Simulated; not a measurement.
# Ce4BrO6C2, r2SCAN: a self-consistent calculation at fixed positions

Program: an electronic-structure code (development build), plane waves with its own PAW datasets. The cell is a crystal's, with a point defect. It was generated, and needn't be a real material.

## Input

Lengths are in Å, energies in eV and positions fractional. Keys for the starting density, mixing and convergence are left out.

```yaml
crystal:
  lattice:
    - [6.940631, 4.951794, 0.01858]
    - [6.953368, -4.96963, 0.019227]
    - [-0.011167, 0.000268, -4.095433]
  atoms:
    - { symbol: Ce, position: [0.36804, 0.36801, 0.998245] }
    - { symbol: Ce, position: [0.625249, 0.631724, 0.017397] }
    - { symbol: Ce, position: [0.212239, 0.787273, 0.498413] }
    - { symbol: Ce, position: [0.77525, 0.214186, 0.50342] }
    - { symbol: Br, position: [0.119795, 0.145739, 0.996452] }
    - { symbol: O, position: [0.335292, 0.659705, 0.992237] }
    - { symbol: O, position: [0.656991, 0.329888, 0.990937] }
    - { symbol: O, position: [0.485393, 0.156366, 0.49827] }
    - { symbol: O, position: [0.50627, 0.852345, 0.517006] }
    - { symbol: O, position: [0.148862, 0.492137, 0.481591] }
    - { symbol: O, position: [0.845155, 0.495093, 0.519675] }
    - { symbol: C, position: [0.500145, 0.995051, 0.500298] }
    - { symbol: C, position: [0.98753, 0.491324, 0.49034] }
kpoints:
  mp_grid: { grid: [3, 3, 5], shift: [0.0, 0.0, 0.0] }
magnetization:
  spin_polarized: false
scf:
  occupations: { method: fermi_dirac, width: 0.0502 }
  lower_state_search: standard
hamiltonian:
  pseudopotentials: { kind: paw }
  xc: r2scan
total_charge: -1
basis:
  ecutwfc: 500
```

## Result

- Free energy: -33058.9517 eV per cell, -2542.9963 eV per atom (its zero depends on the PAW datasets)
- Energy extrapolated to zero smearing: -33058.7894 eV per cell
- Valence electrons: 100
- k-points at the start of the run: 23
- Spin: not polarised

Electrons near each atom are the smooth valence density's integral over a sphere (radii in Å: Ce 1.40, Br 1.40, O 0.95, C 1.06). The spheres may overlap, only waves up to 11 Å⁻¹ are summed, and the values aren't ionic charges.

| Atom | Electrons |
|---|---|
| Ce 1 | 9.34 |
| Ce 2 | 9.34 |
| Ce 3 | 9.33 |
| Ce 4 | 9.35 |
| Br 5 | 6.11 |
| O 6 | 5.71 |
| O 7 | 5.72 |
| O 8 | 5.83 |
| O 9 | 6.02 |
| O 10 | 5.77 |
| O 11 | 6.02 |
| C 12 | 5.13 |
| C 13 | 5.01 |

Long-wave Fourier components of the smooth valence density, as its integral over the cell times exp(-iG·r), in electrons:

| h k l | d, Å | Re | Im |
|---|---|---|---|
| 0 1 0 | 8.084 | -16.2 | -5.81 |
| 1 0 0 | 8.064 | -16.6 | -4.34 |
| 1 1 0 | 6.947 | 8.36 | -5.38 |
| 1 -1 0 | 4.961 | -16.1 | 0.48 |
| 1 2 0 | 4.201 | 14.1 | -1.43 |
| 2 1 0 | 4.192 | 13.8 | -2.81 |
| 0 0 1 | 4.095 | -11.1 | 0.31 |
| 0 2 0 | 4.042 | -6.99 | -2.77 |
| 2 0 0 | 4.032 | -4.94 | -4.62 |
| 0 1 -1 | 3.658 | -9.85 | -3.22 |
| 1 0 -1 | 3.656 | -8.37 | -2.64 |
| 0 1 1 | 3.648 | -9.10 | -1.94 |
| 1 0 1 | 3.647 | -9.53 | -3.50 |
| 1 1 -1 | 3.536 | 12.7 | -3.44 |

This state isn't known to be the ground state.
